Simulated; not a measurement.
# Sn6Ti10, PBE: a self-consistent calculation at fixed positions

Program: an electronic-structure code (development build), plane waves with its own PAW datasets. The cell is strained, with displaced atoms. It was generated, and needn't be a real material.

## Input

Lengths are in Å, energies in eV and positions fractional. Keys for the starting density, mixing and convergence are left out.

```yaml
crystal:
  lattice:
    - [7.938258, 0.119663, 0.079894]
    - [-3.865498, 7.068636, -0.14679]
    - [0.054136, -0.083597, 5.672915]
  atoms:
    - { symbol: Sn, position: [0.600974, 0.002377, 0.256674] }
    - { symbol: Sn, position: [0.619765, 0.601048, 0.756142] }
    - { symbol: Sn, position: [0.991507, 0.594875, 0.260522] }
    - { symbol: Sn, position: [0.39364, 0.998541, 0.74571] }
    - { symbol: Sn, position: [0.395379, 0.404286, 0.254429] }
    - { symbol: Sn, position: [0.998139, 0.40736, 0.748577] }
    - { symbol: Ti, position: [0.356093, 0.685329, 0.994755] }
    - { symbol: Ti, position: [0.663552, 0.337493, 0.493856] }
    - { symbol: Ti, position: [0.663142, 0.313387, 0.008946] }
    - { symbol: Ti, position: [0.353002, 0.682239, 0.520021] }
    - { symbol: Ti, position: [0.215166, 0.987233, 0.240277] }
    - { symbol: Ti, position: [0.235286, 0.231681, 0.764762] }
    - { symbol: Ti, position: [0.994221, 0.240316, 0.258535] }
    - { symbol: Ti, position: [0.779992, 0.99955, 0.756037] }
    - { symbol: Ti, position: [0.777923, 0.760358, 0.261175] }
    - { symbol: Ti, position: [0.985841, 0.759992, 0.753876] }
kpoints:
  mp_grid: { grid: [3, 3, 3], shift: [0.0, 0.5, 0.5] }
magnetization:
  spin_polarized: false
scf:
  occupations: { method: fermi_dirac }
  lower_state_search: "off"
hamiltonian:
  pseudopotentials: { kind: paw }
  xc: pbe
basis:
  ecutwfc: 420
```

## Result

- Free energy: -61146.4111 eV per cell, -3821.6507 eV per atom (its zero depends on the PAW datasets)
- Energy extrapolated to zero smearing: -61146.1218 eV per cell
- Valence electrons: 204
- k-points at the start of the run: 14
- Spin: not polarised

Electrons near each atom are the smooth valence density's integral over a sphere (radii in Å: Sn 1.40, Ti 1.40). The spheres may overlap, only waves up to 11 Å⁻¹ are summed, and the values aren't ionic charges.

| Atom | Electrons |
|---|---|
| Sn 1 | 12.54 |
| Sn 2 | 12.58 |
| Sn 3 | 12.54 |
| Sn 4 | 12.54 |
| Sn 5 | 12.49 |
| Sn 6 | 12.49 |
| Ti 7 | 10.88 |
| Ti 8 | 10.96 |
| Ti 9 | 10.92 |
| Ti 10 | 10.91 |
| Ti 11 | 10.60 |
| Ti 12 | 10.63 |
| Ti 13 | 10.65 |
| Ti 14 | 10.60 |
| Ti 15 | 10.70 |
| Ti 16 | 10.74 |

Long-wave Fourier components of the smooth valence density, as its integral over the cell times exp(-iG·r), in electrons:

| h k l | d, Å | Re | Im |
|---|---|---|---|
| 0 1 0 | 7.124 | -9.89 | 1.96 |
| 1 0 0 | 7.022 | -9.49 | 4.07 |
| 1 -1 0 | 6.845 | -10.2 | -2.73 |
| 0 0 1 | 5.670 | -0.56 | 0.69 |
| 0 1 -1 | 4.503 | 4.56 | -1.61 |
| 1 -1 1 | 4.437 | 0.18 | 1.30 |
| 1 0 1 | 4.418 | 0.61 | -1.94 |
| 1 0 -1 | 4.405 | -1.81 | -0.75 |
| 0 1 1 | 4.373 | -0.11 | -0.74 |
| 1 -1 -1 | 4.300 | 0.84 | -1.02 |
| 1 1 0 | 4.130 | -5.45 | -3.46 |
| 1 -2 0 | 4.022 | -5.54 | -1.10 |
| 2 -1 0 | 3.967 | -0.79 | -2.72 |
| 0 2 0 | 3.562 | -5.03 | 1.29 |

This state isn't known to be the ground state.
